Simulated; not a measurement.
# O6Rb2C4B2, a composed functional: a self-consistent calculation at fixed positions

Program: an electronic-structure code (development build), plane waves with its own PAW datasets. The cell is a known structure type with other elements put in, at an estimated volume, with no exact symmetry. It was generated, and needn't be a real material.

## Input

Lengths are in Å, energies in eV and positions fractional. Keys for the starting density, mixing and convergence are left out.

```yaml
crystal:
  lattice:
    - [5.53735865, -0.16969698, -0.02244406]
    - [-0.15716216, 5.10173603, 0.00644532]
    - [-0.02030711, 0.0062963, 4.88039439]
  atoms:
    - { symbol: O, position: [0.256584, 0.963941, 0.64858] }
    - { symbol: O, position: [0.257908, 0.525044, 0.657476] }
    - { symbol: O, position: [0.742266, 0.044226, 0.351192] }
    - { symbol: O, position: [0.746154, 0.448877, 0.338097] }
    - { symbol: Rb, position: [0.742963, 0.755809, 0.888624] }
    - { symbol: Rb, position: [0.247946, 0.249696, 0.107257] }
    - { symbol: O, position: [0.250993, 0.747089, 0.034437] }
    - { symbol: O, position: [0.753045, 0.24872, 0.960766] }
    - { symbol: C, position: [0.48032, 0.751772, 0.359376] }
    - { symbol: C, position: [0.028899, 0.754343, 0.363866] }
    - { symbol: C, position: [0.978461, 0.256538, 0.641539] }
    - { symbol: C, position: [0.524497, 0.256591, 0.633314] }
    - { symbol: B, position: [0.260736, 0.751073, 0.78996] }
    - { symbol: B, position: [0.742363, 0.245202, 0.215573] }
kpoints:
  mp_grid: { grid: [3, 4, 4], shift: [0.0, 0.0, 0.5] }
magnetization:
  spin_polarized: false
scf:
  occupations: { method: fermi_dirac, width: 0.0179 }
  lower_state_search: "off"
hamiltonian:
  pseudopotentials: { kind: paw }
  xc: { exchange: pbe, correlation: pbe }
basis:
  ecutwfc: 420
```

## Result

- Free energy: -11223.0846 eV per cell, -801.6489 eV per atom (its zero depends on the PAW datasets)
- Energy extrapolated to zero smearing: -11223.0787 eV per cell
- Valence electrons: 76
- k-points at the start of the run: 24
- Spin: not polarised

Electrons near each atom are the smooth valence density's integral over a sphere (radii in Å: O 0.95, Rb 1.40, C 1.06, B 1.15). The spheres may overlap, only waves up to 11 Å⁻¹ are summed, and the values aren't ionic charges.

| Atom | Electrons |
|---|---|
| O 1 | 5.84 |
| O 2 | 5.81 |
| O 3 | 5.93 |
| O 4 | 5.95 |
| Rb 5 | 7.65 |
| Rb 6 | 7.66 |
| O 7 | 6.03 |
| O 8 | 5.96 |
| C 9 | 3.07 |
| C 10 | 3.05 |
| C 11 | 3.07 |
| C 12 | 3.07 |
| B 13 | 7.03 |
| B 14 | 7.76 |

Long-wave Fourier components of the smooth valence density, as its integral over the cell times exp(-iG·r), in electrons:

| h k l | d, Å | Re | Im |
|---|---|---|---|
| 1 0 0 | 5.529 | -1.30 | -0.01 |
| 0 1 0 | 5.095 | 0.12 | -1.12 |
| 0 0 1 | 4.880 | 1.25 | 0.13 |
| 1 -1 0 | 3.867 | -9.03 | 0.92 |
| 1 0 -1 | 3.674 | -8.97 | 0.05 |
| 1 0 1 | 3.644 | 9.74 | -0.16 |
| 1 1 0 | 3.637 | 9.01 | -0.07 |
| 0 1 1 | 3.528 | -3.74 | 0.40 |
| 0 1 -1 | 3.520 | 3.07 | 0.71 |
| 1 -1 -1 | 3.042 | 1.30 | -0.33 |
| 1 -1 1 | 3.020 | -0.33 | 1.40 |
| 1 1 -1 | 2.922 | -0.25 | 0.40 |
| 1 1 1 | 2.911 | -0.17 | -1.00 |
| 2 0 0 | 2.765 | -27.5 | -0.29 |

This state isn't known to be the ground state.
